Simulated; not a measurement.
# MnLi, HSE06: a self-consistent calculation at fixed positions

Program: an electronic-structure code (development build), plane waves with its own PAW datasets. The cell is a known structure type with other elements put in, then strained and with its atoms displaced. It was generated, and needn't be a real material.

## Input

Lengths are in Å, energies in eV and positions fractional. Keys for the starting density, mixing and convergence are left out.

```yaml
crystal:
  lattice:
    - [2.892679, -0.005733, -0.067074]
    - [-0.005733, 2.773688, -0.023461]
    - [-0.067074, -0.023461, 2.684781]
  atoms:
    - { symbol: Mn, position: [0.933154, 0.096612, 0.071236], spin: 4.5 }
    - { symbol: Li, position: [0.449774, 0.570974, 0.571835], spin: 0.0 }
kpoints:
  mp_grid: { grid: [4, 4, 4], shift: [0, 0, 0] }
magnetization:
  spin_polarized: true
scf:
  occupations: { method: fermi_dirac }
hamiltonian:
  pseudopotentials: { kind: paw }
  xc: hse06
basis:
  ecutwfc: 420
```

## Result

The hybrid ran on the mesh above. Its free energy and density were then corrected to a 6×6×7 mesh, by adding the change that a PBE run showed between the two meshes.

- Free energy: -4101.0691 eV per cell, -2050.5345 eV per atom (its zero depends on the PAW datasets)
- Valence electrons: 18
- k-points at the start of the run: 36
- Spin: collinear
- Total spin moment of the cell: about 4.2 μB

Electrons near each atom are the smooth valence density's integral over a sphere (radii in Å: Mn 1.40, Li 1.40). The spheres may overlap, only waves up to 11 Å⁻¹ are summed, and the values aren't ionic charges. The spin moments are the program's own, from other spheres that don't overlap.

| Atom | Electrons | Spin moment, μB |
|---|---|---|
| Mn 1 | 14.38 | 3.75 |
| Li 2 | 3.85 | -0.07 |

Long-wave Fourier components of the smooth valence density, as its integral over the cell times exp(-iG·r), in electrons:

| h k l | d, Å | Re | Im |
|---|---|---|---|
| 1 0 0 | 2.890 | 7.40 | 3.52 |
| 0 1 0 | 2.773 | 6.40 | -4.80 |
| 0 0 1 | 2.682 | 7.02 | -3.36 |
| 1 0 -1 | 2.015 | 5.95 | 6.79 |
| 1 -1 0 | 2.006 | 4.92 | 7.41 |
| 1 1 0 | 1.996 | 8.75 | -1.57 |
| 0 1 -1 | 1.945 | 8.73 | -1.16 |
| 1 0 1 | 1.920 | 8.64 | -0.39 |
| 0 1 1 | 1.911 | 4.47 | -7.42 |
| 1 1 -1 | 1.638 | 4.58 | 1.14 |
| 1 -1 -1 | 1.623 | 0.12 | 4.70 |
| 1 -1 1 | 1.590 | 3.61 | 2.76 |
| 1 1 1 | 1.567 | 3.49 | -2.65 |
| 2 0 0 | 1.445 | 4.26 | 4.39 |

This state isn't known to be the ground state.
